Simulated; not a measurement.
# HgO2K2, r2SCAN: a self-consistent calculation at fixed positions

Program: an electronic-structure code (development build), plane waves with its own PAW datasets. The cell is a known structure type with other elements put in, at an estimated volume, with no exact symmetry. It was generated, and needn't be a real material.

## Input

Lengths are in Å, energies in eV and positions fractional. Keys for the starting density, mixing and convergence are left out.

```yaml
crystal:
  lattice:
    - [0.13560392, 4.05623291, -0.02219237]
    - [3.96778085, 0.13560392, 0.05653648]
    - [1.95092231, 2.1354738, -7.01937945]
  atoms:
    - { symbol: Hg, position: [0.972367, 0.989478, 0.028112] }
    - { symbol: O, position: [0.185989, 0.16539, 0.721616] }
    - { symbol: O, position: [0.867509, 0.822626, 0.275621] }
    - { symbol: K, position: [0.383893, 0.402426, 0.313726] }
    - { symbol: K, position: [0.717502, 0.706892, 0.645899] }
kpoints:
  mp_grid: { grid: [5, 5, 3], shift: [0.5, 0.5, 0.5] }
magnetization:
  spin_polarized: false
scf:
  occupations: { method: fermi_dirac }
  lower_state_search: "off"
hamiltonian:
  pseudopotentials: { kind: paw }
  xc: r2scan
basis:
  ecutwfc: 500
```

## Result

- Free energy: -18049.4519 eV per cell, -3609.8904 eV per atom (its zero depends on the PAW datasets)
- Energy extrapolated to zero smearing: -18049.4519 eV per cell
- Valence electrons: 50
- k-points at the start of the run: 38
- Spin: not polarised

Electrons near each atom are the smooth valence density's integral over a sphere (radii in Å: Hg 1.40, O 0.95, K 1.40). The spheres may overlap, only waves up to 11 Å⁻¹ are summed, and the values aren't ionic charges.

| Atom | Electrons |
|---|---|
| Hg 1 | 19.12 |
| O 2 | 5.51 |
| O 3 | 5.81 |
| K 4 | 7.88 |
| K 5 | 7.86 |

Long-wave Fourier components of the smooth valence density, as the integral over the cell of the density times exp(-iG·r), in electrons:

| h k l | d, Å | Re | Im |
|---|---|---|---|
| 0 0 1 | 7.034 | 7.96 | -4.03 |
| 1 0 1 | 3.904 | 16.5 | -0.09 |
| 1 0 0 | 3.878 | 14.3 | 3.54 |
| 0 1 0 | 3.841 | 13.0 | 3.50 |
| 0 1 1 | 3.783 | 17.8 | -0.16 |
| 0 0 2 | 3.517 | -2.03 | -6.42 |
| 1 0 2 | 3.084 | 15.6 | -1.82 |
| 0 1 -1 | 3.070 | 12.7 | -1.91 |
| 1 0 -1 | 3.046 | 12.7 | 1.39 |
| 0 1 2 | 2.983 | 15.2 | -4.76 |
| 1 1 1 | 2.932 | 29.0 | -5.24 |
| 1 -1 0 | 2.740 | 28.8 | -0.25 |
| 1 1 0 | 2.718 | 3.90 | 5.68 |
| 1 1 2 | 2.694 | 7.65 | 0.61 |

This state isn't known to be the ground state.
